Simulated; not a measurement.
# Sr2Cu3S2O2, PBEsol: a self-consistent calculation at fixed positions

Program: an electronic-structure code (development build), plane waves with its own PAW datasets. The cell is strained, with displaced atoms. It was generated, and needn't be a real material.

## Input

Lengths are in Å, energies in eV and positions fractional. Keys for the starting density, mixing and convergence are left out.

```yaml
crystal:
  lattice:
    - [0.109361, 4.003343, 0.011057]
    - [3.917972, 0.109361, 0.208433]
    - [1.529338, 2.030658, -8.812101]
  atoms:
    - { symbol: Sr, position: [0.590862, 0.598579, 0.817225] }
    - { symbol: Sr, position: [0.383274, 0.416285, 0.181591] }
    - { symbol: Cu, position: [0.002605, 0.995465, 0.979993] }
    - { symbol: S, position: [0.196661, 0.196046, 0.654419] }
    - { symbol: S, position: [0.806434, 0.832432, 0.329585] }
    - { symbol: Cu, position: [0.281338, 0.727966, 0.488537] }
    - { symbol: Cu, position: [0.749921, 0.260523, 0.500045] }
    - { symbol: O, position: [0.996395, 0.515823, 0.996263] }
    - { symbol: O, position: [0.516164, 0.004318, 0.99585] }
kpoints:
  mp_grid: { grid: [5, 5, 2], shift: [0.0, 0.0, 0.5] }
magnetization:
  spin_polarized: false
scf:
  occupations: { method: fermi_dirac }
  lower_state_search: "off"
hamiltonian:
  pseudopotentials: { kind: paw }
  xc: pbesol
total_charge: 2
basis:
  ecutwfc: 420
```

## Result

- Free energy: -29669.2065 eV per cell, -3296.5785 eV per atom (its zero depends on the PAW datasets)
- Energy extrapolated to zero smearing: -29669.0973 eV per cell
- Valence electrons: 99
- k-points at the start of the run: 25
- Spin: not polarised

Electrons near each atom are the smooth valence density's integral over a sphere (radii in Å: Sr 1.40, Cu 1.40, S 1.32, O 0.95). The spheres may overlap, only waves up to 11 Å⁻¹ are summed, and the values aren't ionic charges.

| Atom | Electrons |
|---|---|
| Sr 1 | 8.07 |
| Sr 2 | 8.06 |
| Cu 3 | 18.83 |
| S 4 | 5.19 |
| S 5 | 5.20 |
| Cu 6 | 18.38 |
| Cu 7 | 18.36 |
| O 8 | 5.56 |
| O 9 | 5.57 |

Long-wave Fourier components of the smooth valence density, as its integral over the cell times exp(-iG·r), in electrons:

| h k l | d, Å | Re | Im |
|---|---|---|---|
| 0 0 1 | 8.883 | -5.02 | 1.00 |
| 0 0 2 | 4.442 | 47.1 | 6.57 |
| 1 0 0 | 3.902 | 5.53 | -0.11 |
| 1 0 1 | 3.900 | 11.7 | 1.50 |
| 0 1 0 | 3.894 | 5.39 | 0.93 |
| 0 1 1 | 3.724 | 13.9 | 3.36 |
| 0 1 -1 | 3.428 | 12.5 | -0.34 |
| 1 0 -1 | 3.316 | 15.3 | -1.54 |
| 1 0 2 | 3.312 | 8.48 | 3.61 |
| 0 1 2 | 3.106 | 4.94 | 3.74 |
| 0 0 3 | 2.961 | -10.3 | 3.50 |
| 1 1 1 | 2.870 | -9.67 | 3.49 |
| 1 1 0 | 2.797 | 33.2 | -0.26 |
| 0 1 -2 | 2.778 | 23.6 | -3.73 |

This state isn't known to be the ground state.
